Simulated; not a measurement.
# Zr4Ge8, a composed functional: a self-consistent calculation at fixed positions

Program: an electronic-structure code (development build), plane waves with its own PAW datasets. The cell is a known structure type with other elements put in, at an estimated volume. It was generated, and needn't be a real material.

## Input

Lengths are in Å, energies in eV and positions fractional. Keys for the starting density, mixing and convergence are left out.

```yaml
crystal:
  lattice:
    - [6.52, 0.0, 0.0]
    - [0.0, 3.52501, 0.0]
    - [0.0, 0.0, 8.777193]
  atoms:
    - { symbol: Zr, position: [0.28038, 0.25, 0.16277] }
    - { symbol: Zr, position: [0.21962, 0.75, 0.66277] }
    - { symbol: Zr, position: [0.78038, 0.25, 0.33723] }
    - { symbol: Zr, position: [0.71962, 0.75, 0.83723] }
    - { symbol: Ge, position: [0.9049, 0.25, 0.6446] }
    - { symbol: Ge, position: [0.5951, 0.75, 0.1446] }
    - { symbol: Ge, position: [0.4049, 0.25, 0.8554] }
    - { symbol: Ge, position: [0.0951, 0.75, 0.3554] }
    - { symbol: Ge, position: [0.8908, 0.25, 0.0396] }
    - { symbol: Ge, position: [0.6092, 0.75, 0.5396] }
    - { symbol: Ge, position: [0.3908, 0.25, 0.4604] }
    - { symbol: Ge, position: [0.1092, 0.75, 0.9604] }
kpoints:
  mp_grid: { grid: [3, 5, 2], shift: [0.0, 0.5, 0.5] }
magnetization:
  spin_polarized: false
scf:
  occupations: { method: gaussian, width: 0.168 }
  lower_state_search: "off"
hamiltonian:
  pseudopotentials: { kind: paw }
  xc: { exchange: r2scan, correlation: pbesol }
basis:
  ecutwfc: 500
```

## Result

- Free energy: -51276.6401 eV per cell, -4273.0533 eV per atom (its zero depends on the PAW datasets)
- Energy extrapolated to zero smearing: -51276.5984 eV per cell
- Valence electrons: 160
- k-points at the start of the run: 6
- Spin: not polarised

Electrons near each atom are the smooth valence density's integral over a sphere (radii in Å: Zr 1.40, Ge 1.40). The spheres may overlap, only waves up to 11 Å⁻¹ are summed, and the values aren't ionic charges.

| Atom | Electrons |
|---|---|
| Zr 1 | 10.28 |
| Zr 2 | 10.28 |
| Zr 3 | 10.28 |
| Zr 4 | 10.28 |
| Ge 5 | 13.22 |
| Ge 6 | 13.22 |
| Ge 7 | 13.22 |
| Ge 8 | 13.22 |
| Ge 9 | 13.44 |
| Ge 10 | 13.44 |
| Ge 11 | 13.44 |
| Ge 12 | 13.44 |

Long-wave Fourier components of the smooth valence density, as its integral over the cell times exp(-iG·r), in electrons:

| h k l | d, Å | Re | Im |
|---|---|---|---|
| 1 0 1 | 5.234 | 8.09 | 0.00 |
| 1 0 -1 | 5.234 | 8.09 | 0.00 |
| 0 0 2 | 4.389 | 13.8 | 0.00 |
| 1 0 2 | 3.641 | 10.9 | 0.00 |
| 1 0 -2 | 3.641 | -10.9 | 0.00 |
| 0 1 1 | 3.271 | -0.16 | 0.00 |
| 0 1 -1 | 3.271 | 0.16 | 0.00 |
| 2 0 0 | 3.260 | -1.31 | 0.00 |
| 2 0 1 | 3.056 | -11.7 | 0.00 |
| 2 0 -1 | 3.056 | 11.7 | 0.00 |
| 1 1 1 | 2.924 | -1.35 | 0.00 |
| 1 1 -1 | 2.924 | -1.35 | 0.00 |
| 1 -1 1 | 2.924 | 1.35 | 0.00 |
| 1 -1 -1 | 2.924 | 1.35 | 0.00 |

This state isn't known to be the ground state.
